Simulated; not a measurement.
# HPbGa3, PBE with spin-orbit coupling: a self-consistent calculation at fixed positions

Program: an electronic-structure code (development build), plane waves with its own PAW datasets. The cell is a known structure type with other elements put in, then strained and with its atoms displaced. It was generated, and needn't be a real material.

## Input

Lengths are in Å, energies in eV and positions fractional. Keys for the starting density, mixing and convergence are left out.

```yaml
crystal:
  lattice:
    - [0.00694, 4.19614, 0.055465]
    - [4.000967, 0.00694, -0.00976]
    - [2.016114, 2.032432, -5.119885]
  atoms:
    - { symbol: H, position: [0.135045, 0.125735, 0.771749] }
    - { symbol: Pb, position: [0.504506, 0.50858, 0.001568] }
    - { symbol: Ga, position: [0.905821, 0.399451, 0.185625] }
    - { symbol: Ga, position: [0.421374, 0.942813, 0.184923] }
    - { symbol: Ga, position: [0.772886, 0.810579, 0.416674] }
kpoints:
  mp_grid: { grid: [5, 5, 4], shift: [0.5, 0.0, 0.5] }
magnetization:
  noncollinear: true
  spin_orbit: true
scf:
  occupations: { method: gaussian, width: 0.0706 }
hamiltonian:
  pseudopotentials: { kind: paw_fr }
  xc: pbe
basis:
  ecutwfc: 420
```

## Result

- Free energy: -23300.7930 eV per cell, -4660.1586 eV per atom (its zero depends on the PAW datasets)
- Energy extrapolated to zero smearing: -23300.7904 eV per cell
- Valence electrons: 54
- k-points at the start of the run: 50
- Spin: spinor wavefunctions, with every site's spin moment under 0.01 μB

Electrons near each atom are the smooth valence density's integral over a sphere (radii in Å: H 0.66, Pb 1.40, Ga 1.40). The spheres may overlap, only waves up to 11 Å⁻¹ are summed, and the values aren't ionic charges.

| Atom | Electrons |
|---|---|
| H 1 | 0.52 |
| Pb 2 | 12.88 |
| Ga 3 | 12.83 |
| Ga 4 | 13.04 |
| Ga 5 | 12.37 |

Long-wave Fourier components of the smooth valence density, as its integral over the cell times exp(-iG·r), in electrons:

| h k l | d, Å | Re | Im |
|---|---|---|---|
| 0 0 1 | 5.141 | 10.2 | -25.4 |
| 1 0 0 | 3.921 | -7.89 | 10.7 |
| 1 0 1 | 3.849 | -4.23 | -7.87 |
| 0 1 1 | 3.735 | -8.63 | -11.0 |
| 0 1 0 | 3.723 | -3.42 | 6.83 |
| 1 1 1 | 2.900 | -0.67 | 1.40 |
| 1 -1 0 | 2.890 | -1.24 | 1.40 |
| 1 0 -1 | 2.690 | -13.3 | -7.17 |
| 1 0 2 | 2.620 | -12.6 | 5.85 |
| 0 1 2 | 2.609 | -14.0 | 8.15 |
| 0 1 -1 | 2.597 | -11.0 | -5.12 |
| 0 0 2 | 2.571 | -1.67 | -4.87 |
| 1 -1 -1 | 2.543 | -7.42 | -13.4 |
| 1 1 0 | 2.542 | -9.17 | -10.9 |

This state isn't known to be the ground state.
